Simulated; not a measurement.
# CaRhAl4Si2, a composed functional: a self-consistent calculation at fixed positions

Program: an electronic-structure code (development build), plane waves with its own PAW datasets. The cell is a known structure type with other elements put in, then strained and with its atoms displaced. It was generated, and needn't be a real material.

## Input

Lengths are in Å, energies in eV and positions fractional. Keys for the starting density, mixing and convergence are left out.

```yaml
crystal:
  lattice:
    - [4.140764, -0.034378, -0.052772]
    - [-0.034378, 4.184573, 0.002551]
    - [-0.104749, 0.005064, 8.173024]
  atoms:
    - { symbol: Ca, position: [0.034145, 0.040389, 0.508514] }
    - { symbol: Rh, position: [0.002772, 0.016993, 0.018066] }
    - { symbol: Al, position: [0.991655, 0.437713, 0.184086] }
    - { symbol: Al, position: [0.497278, 0.978072, 0.185181] }
    - { symbol: Al, position: [0.979854, 0.556482, 0.849138] }
    - { symbol: Al, position: [0.538621, 0.973165, 0.856401] }
    - { symbol: Si, position: [0.518205, 0.47046, 0.353985] }
    - { symbol: Si, position: [0.507367, 0.553064, 0.663508] }
kpoints:
  mp_grid: { grid: [3, 3, 1], shift: [0, 0, 0] }
magnetization:
  spin_polarized: false
scf:
  occupations: { method: fermi_dirac }
hamiltonian:
  pseudopotentials: { kind: paw }
  xc:
    exchange: pbe
    correlation: pbe
    exx: { coeff: 0.345, omega: 0.105 }
basis:
  ecutwfc: 420
```

## Result

The hybrid ran on the mesh above. Its free energy and density were then corrected to a 4×4×3 mesh, by adding the change that a PBE run showed between the two meshes.

- Free energy: -11652.0820 eV per cell, -1456.5102 eV per atom (its zero depends on the PAW datasets)
- Valence electrons: 47
- k-points at the start of the run: 5
- Spin: not polarised

Electrons near each atom are the smooth valence density's integral over a sphere (radii in Å: Ca 1.40, Rh 1.40, Al 1.40, Si 1.40). The spheres may overlap, only waves up to 11 Å⁻¹ are summed, and the values aren't ionic charges.

| Atom | Electrons |
|---|---|
| Ca 1 | 8.42 |
| Rh 2 | 16.90 |
| Al 3 | 2.50 |
| Al 4 | 2.37 |
| Al 5 | 2.35 |
| Al 6 | 2.44 |
| Si 7 | 3.54 |
| Si 8 | 3.47 |

Long-wave Fourier components of the smooth valence density, as its integral over the cell times exp(-iG·r), in electrons:

| h k l | d, Å | Re | Im |
|---|---|---|---|
| 0 0 1 | 8.171 | 7.94 | -1.69 |
| 0 1 0 | 4.184 | 16.2 | -2.58 |
| 1 0 0 | 4.139 | 16.0 | -0.86 |
| 0 0 2 | 4.085 | 15.9 | -3.01 |
| 1 0 -1 | 3.731 | 8.31 | 2.45 |
| 0 1 1 | 3.726 | 6.64 | -0.77 |
| 0 1 -1 | 3.723 | 9.72 | 1.61 |
| 1 0 1 | 3.655 | 7.91 | 0.11 |
| 1 -1 0 | 2.967 | 16.4 | 1.39 |
| 1 0 -2 | 2.946 | 16.8 | 1.57 |
| 0 1 2 | 2.925 | 16.0 | -5.64 |
| 0 1 -2 | 2.922 | 16.4 | 0.44 |
| 1 1 0 | 2.919 | 15.5 | -4.21 |
| 1 0 2 | 2.871 | 15.6 | -4.38 |

This state isn't known to be the ground state.
